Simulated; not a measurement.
# BaSmNiO5, a composed functional: a self-consistent calculation at fixed positions

Program: an electronic-structure code (development build), plane waves with its own PAW datasets. The cell is a crystal's, with a point defect. It was generated, and needn't be a real material.

## Input

Lengths are in Å, energies in eV and positions fractional. Keys for the starting density, mixing and convergence are left out.

```yaml
crystal:
  lattice:
    - [-0.037401, 6.009083, 0.110648]
    - [3.79527, -0.024231, -0.029388]
    - [1.923562, 2.883567, -6.08526]
  atoms:
    - { symbol: Ba, position: [0.01924, 0.016052, 0.962852] }
    - { symbol: Sm, position: [0.33824, 0.800321, 0.380848] }
    - { symbol: Ni, position: [0.489152, 0.502911, 0.007253] }
    - { symbol: O, position: [0.122377, 0.333609, 0.266572] }
    - { symbol: O, position: [0.596222, 0.355793, 0.293656] }
    - { symbol: O, position: [0.902301, 0.668478, 0.716364] }
    - { symbol: O, position: [0.431, 0.679132, 0.684224] }
    - { symbol: O, position: [0.474684, 0.0117, 0.006373] }
kpoints:
  mp_grid: { grid: [4, 5, 3], shift: [0.0, 0.0, 0.0] }
magnetization:
  spin_polarized: false
scf:
  occupations: { method: tetrahedron }
  lower_state_search: "off"
hamiltonian:
  pseudopotentials: { kind: paw }
  xc: { exchange: { pbe: 0.19, slater: 0.81 }, correlation: lda }
basis:
  ecutwfc: 420
```

## Result

- Free energy: -22504.7013 eV per cell, -2813.0877 eV per atom (its zero depends on the PAW datasets)
- Valence electrons: 74
- k-points at the start of the run: 31
- Spin: not polarised

Electrons near each atom are the smooth valence density's integral over a sphere (radii in Å: Ba 1.40, Sm 1.40, Ni 1.38, O 0.95). The spheres may overlap, only waves up to 11 Å⁻¹ are summed, and the values aren't ionic charges.

| Atom | Electrons |
|---|---|
| Ba 1 | 7.32 |
| Sm 2 | 13.66 |
| Ni 3 | 17.70 |
| O 4 | 5.41 |
| O 5 | 5.45 |
| O 6 | 5.35 |
| O 7 | 5.35 |
| O 8 | 5.59 |

Long-wave Fourier components of the smooth valence density, as its integral over the cell times exp(-iG·r), in electrons:

| h k l | d, Å | Re | Im |
|---|---|---|---|
| 0 0 1 | 6.122 | 13.9 | -8.56 |
| 1 0 0 | 5.471 | -22.6 | -13.3 |
| 1 0 1 | 5.317 | -17.3 | 12.0 |
| 0 1 1 | 3.640 | -14.6 | -8.26 |
| 0 1 0 | 3.610 | -11.9 | 9.53 |
| 1 0 -1 | 3.434 | -2.16 | -2.09 |
| 1 0 2 | 3.321 | -8.92 | -4.01 |
| 1 -1 0 | 3.226 | 6.07 | 2.06 |
| 1 1 1 | 3.191 | 3.37 | 0.86 |
| 0 0 2 | 3.061 | 6.41 | 6.76 |
| 2 0 1 | 3.003 | 11.6 | 1.10 |
| 1 -1 -1 | 2.892 | 16.1 | -6.34 |
| 1 1 0 | 2.837 | 16.5 | -7.32 |
| 1 1 2 | 2.821 | 18.4 | 5.46 |

This state isn't known to be the ground state.
